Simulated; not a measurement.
# Sb2Rb6, a composed functional: a self-consistent calculation at fixed positions

Program: an electronic-structure code (development build), plane waves with its own PAW datasets. The cell is a known structure type with other elements put in, at an estimated volume. It was generated, and needn't be a real material.

## Input

Lengths are in Å, energies in eV and positions fractional. Keys for the starting density, mixing and convergence are left out.

```yaml
crystal:
  lattice:
    - [3.027317, 5.243467, 0.0]
    - [-3.027317, 5.243467, 0.0]
    - [0.0, 0.0, 10.69216]
  atoms:
    - { symbol: Sb, position: [0.3333, 0.3334, 0.25] }
    - { symbol: Sb, position: [0.6666, 0.6667, 0.75] }
    - { symbol: Rb, position: [0.3333, 0.3334, 0.5833] }
    - { symbol: Rb, position: [0.6666, 0.6667, 0.0833] }
    - { symbol: Rb, position: [0.3333, 0.3334, 0.9167] }
    - { symbol: Rb, position: [0.6667, 0.6667, 0.4167] }
    - { symbol: Rb, position: [0.0, 0.0, 0.25] }
    - { symbol: Rb, position: [0.0, 0.0, 0.75] }
kpoints:
  mp_grid: { grid: [2, 2, 1], shift: [0, 0, 0] }
magnetization:
  spin_polarized: false
scf:
  occupations: { method: fermi_dirac }
hamiltonian:
  pseudopotentials: { kind: paw }
  xc:
    exchange: hjs_pbesol
    correlation: pbesol
    exx: { coeff: 0.339, omega: 0.203 }
basis:
  ecutwfc: 420
```

## Result

The hybrid ran on the mesh above. Its free energy and density were then corrected to a 4×4×2 mesh, by adding the change that a PBEsol run showed between the two meshes.

- Free energy: -32323.8074 eV per cell, -4040.4759 eV per atom (its zero depends on the PAW datasets)
- Valence electrons: 84
- k-points at the start of the run: 4
- Spin: not polarised

Electrons near each atom are the smooth valence density's integral over a sphere (radii in Å: Sb 1.40, Rb 1.40). The spheres may overlap, only waves up to 11 Å⁻¹ are summed, and the values aren't ionic charges.

| Atom | Electrons |
|---|---|
| Sb 1 | 13.14 |
| Sb 2 | 13.14 |
| Rb 3 | 7.48 |
| Rb 4 | 7.48 |
| Rb 5 | 7.48 |
| Rb 6 | 7.48 |
| Rb 7 | 7.49 |
| Rb 8 | 7.49 |

Long-wave Fourier components of the smooth valence density, as its integral over the cell times exp(-iG·r), in electrons:

| h k l | d, Å | Re | Im |
|---|---|---|---|
| 0 0 2 | 5.346 | -26.0 | 0.00 |
| 1 1 0 | 5.244 | -12.9 | 0.00 |
| 0 1 0 | 5.244 | -12.9 | 0.01 |
| 1 0 0 | 5.244 | -12.9 | -0.01 |
| 1 1 1 | 4.708 | 10.2 | 0.00 |
| 1 1 -1 | 4.708 | -10.2 | 0.00 |
| 0 1 1 | 4.708 | -10.2 | 0.00 |
| 0 1 -1 | 4.708 | 10.2 | 0.00 |
| 1 0 1 | 4.708 | -10.2 | -0.01 |
| 1 0 -1 | 4.708 | 10.2 | 0.00 |
| 1 1 2 | 3.743 | -5.43 | 0.00 |
| 1 1 -2 | 3.743 | -5.43 | 0.00 |
| 1 0 2 | 3.743 | -5.43 | 0.00 |
| 1 0 -2 | 3.743 | -5.42 | 0.00 |

This state isn't known to be the ground state.
